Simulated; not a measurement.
# Ga2Cu2S4, PBEsol with spin-orbit coupling: a self-consistent calculation at fixed positions

Program: an electronic-structure code (development build), plane waves with its own PAW datasets. The cell is a crystal's, with a point defect. It was generated, and needn't be a real material.

## Input

Lengths are in Å, energies in eV and positions fractional. Keys for the starting density, mixing and convergence are left out.

```yaml
crystal:
  lattice:
    - [-0.055761, 5.350805, 0.027381]
    - [5.275756, -0.055761, 0.036809]
    - [2.573952, 2.620708, -4.897517]
  atoms:
    - { symbol: Ga, position: [0.973486, 0.005235, 0.005545] }
    - { symbol: Cu, position: [0.778878, 0.242647, 0.450624], spin: 1, spin_axis: [0.42044, 0.42808, -0.79999] }
    - { symbol: Cu, position: [0.508218, 0.535456, 0.996083], spin: 1, spin_axis: [0.42044, 0.42808, -0.79999] }
    - { symbol: Ga, position: [0.230072, 0.748394, 0.500441] }
    - { symbol: S, position: [0.353754, 0.379022, 0.761617] }
    - { symbol: S, position: [0.627391, 0.124341, 0.246501] }
    - { symbol: S, position: [0.867378, 0.843071, 0.810711] }
    - { symbol: S, position: [0.104277, 0.586013, 0.305234] }
kpoints:
  mp_grid: { grid: [4, 4, 4], shift: [0.0, 0.5, 0.5] }
magnetization:
  noncollinear: true
  spin_orbit: true
scf:
  occupations: { method: cold, width: 0.1307 }
hamiltonian:
  pseudopotentials: { kind: paw_fr }
  xc: pbesol
basis:
  ecutwfc: 420
```

## Result

- Free energy: -24207.0087 eV per cell, -3025.8761 eV per atom (its zero depends on the PAW datasets)
- Energy extrapolated to zero smearing: -24207.0087 eV per cell
- Valence electrons: 88
- k-points at the start of the run: 64
- Spin: spinor wavefunctions, with every site's spin moment under 0.01 μB

Electrons near each atom are the smooth valence density's integral over a sphere (radii in Å: Ga 1.40, Cu 1.40, S 1.32). The spheres may overlap, only waves up to 11 Å⁻¹ are summed, and the values aren't ionic charges.

| Atom | Electrons |
|---|---|
| Ga 1 | 12.82 |
| Cu 2 | 19.03 |
| Cu 3 | 19.00 |
| Ga 4 | 12.64 |
| S 5 | 5.45 |
| S 6 | 5.77 |
| S 7 | 5.89 |
| S 8 | 5.76 |

Long-wave Fourier components of the smooth valence density, as its integral over the cell times exp(-iG·r), in electrons:

| h k l | d, Å | Re | Im |
|---|---|---|---|
| 0 0 1 | 4.929 | 1.38 | -5.16 |
| 1 0 0 | 4.723 | -1.02 | 8.70 |
| 1 0 1 | 4.681 | -4.47 | -2.30 |
| 0 1 0 | 4.679 | -6.33 | -2.79 |
| 0 1 1 | 4.623 | -10.8 | 7.33 |
| 1 -1 0 | 3.796 | -0.01 | 7.67 |
| 1 1 1 | 3.717 | -0.19 | -6.54 |
| 1 -1 1 | 3.012 | 49.0 | 16.5 |
| 1 -1 -1 | 3.004 | 46.3 | -12.5 |
| 1 1 0 | 2.993 | 44.4 | 6.75 |
| 1 1 2 | 2.943 | 42.5 | -4.43 |
| 1 0 -1 | 2.813 | -14.1 | 0.10 |
| 0 1 -1 | 2.807 | 0.61 | 8.82 |
| 1 0 2 | 2.787 | -9.92 | 7.13 |

This state isn't known to be the ground state.
